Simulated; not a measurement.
# Re2Ga2Si2, a composed functional: a self-consistent calculation at fixed positions

Program: an electronic-structure code (development build), plane waves with its own PAW datasets. The cell is strained, with displaced atoms. It was generated, and needn't be a real material.

## Input

Lengths are in Å, energies in eV and positions fractional. Keys for the starting density, mixing and convergence are left out.

```yaml
crystal:
  lattice:
    - [3.070577, -0.019843, -0.073218]
    - [-0.019843, 3.03649, -0.039738]
    - [-0.184615, -0.100198, 7.909074]
  atoms:
    - { symbol: Re, position: [0.718487, 0.723262, 0.736087] }
    - { symbol: Re, position: [0.233628, 0.242848, 0.267516] }
    - { symbol: Ga, position: [0.225813, 0.233603, 0.933153] }
    - { symbol: Ga, position: [0.77596, 0.738246, 0.082146] }
    - { symbol: Si, position: [0.720751, 0.778182, 0.390321] }
    - { symbol: Si, position: [0.268445, 0.23434, 0.583246] }
kpoints:
  mp_grid: { grid: [6, 6, 3], shift: [0.0, 0.0, 0.5] }
magnetization:
  spin_polarized: false
scf:
  occupations: { method: fermi_dirac }
  lower_state_search: "off"
hamiltonian:
  pseudopotentials: { kind: paw }
  xc: { exchange: { b88: 0.39, rpbe: 0.61 }, correlation: pbesol }
basis:
  ecutwfc: 420
```

## Result

- Free energy: -30683.5634 eV per cell, -5113.9272 eV per atom (its zero depends on the PAW datasets)
- Energy extrapolated to zero smearing: -30683.5558 eV per cell
- Valence electrons: 64
- k-points at the start of the run: 56
- Spin: not polarised

Electrons near each atom are the smooth valence density's integral over a sphere (radii in Å: Re 1.40, Ga 1.40, Si 1.40). The spheres may overlap, only waves up to 11 Å⁻¹ are summed, and the values aren't ionic charges.

| Atom | Electrons |
|---|---|
| Re 1 | 14.13 |
| Re 2 | 14.49 |
| Ga 3 | 12.81 |
| Ga 4 | 12.97 |
| Si 5 | 4.55 |
| Si 6 | 4.26 |

Long-wave Fourier components of the smooth valence density, as its integral over the cell times exp(-iG·r), in electrons:

| h k l | d, Å | Re | Im |
|---|---|---|---|
| 0 0 1 | 7.900 | 13.5 | -1.44 |
| 0 0 2 | 3.950 | -7.04 | -0.47 |
| 1 0 0 | 3.068 | 1.70 | -0.19 |
| 0 1 0 | 3.035 | -0.44 | -0.14 |
| 1 0 -1 | 2.907 | 9.57 | 2.44 |
| 0 1 -1 | 2.859 | 6.69 | 0.99 |
| 1 0 1 | 2.815 | -3.63 | -2.56 |
| 0 1 1 | 2.809 | -6.23 | -1.12 |
| 0 0 3 | 2.634 | 7.40 | -0.44 |
| 1 0 -2 | 2.481 | -12.3 | -1.48 |
| 0 1 -2 | 2.438 | -13.4 | -2.77 |
| 0 1 2 | 2.377 | 15.2 | 0.12 |
| 1 0 2 | 2.369 | 16.1 | -1.16 |
| 1 -1 0 | 2.173 | 25.6 | -0.87 |

This state isn't known to be the ground state.
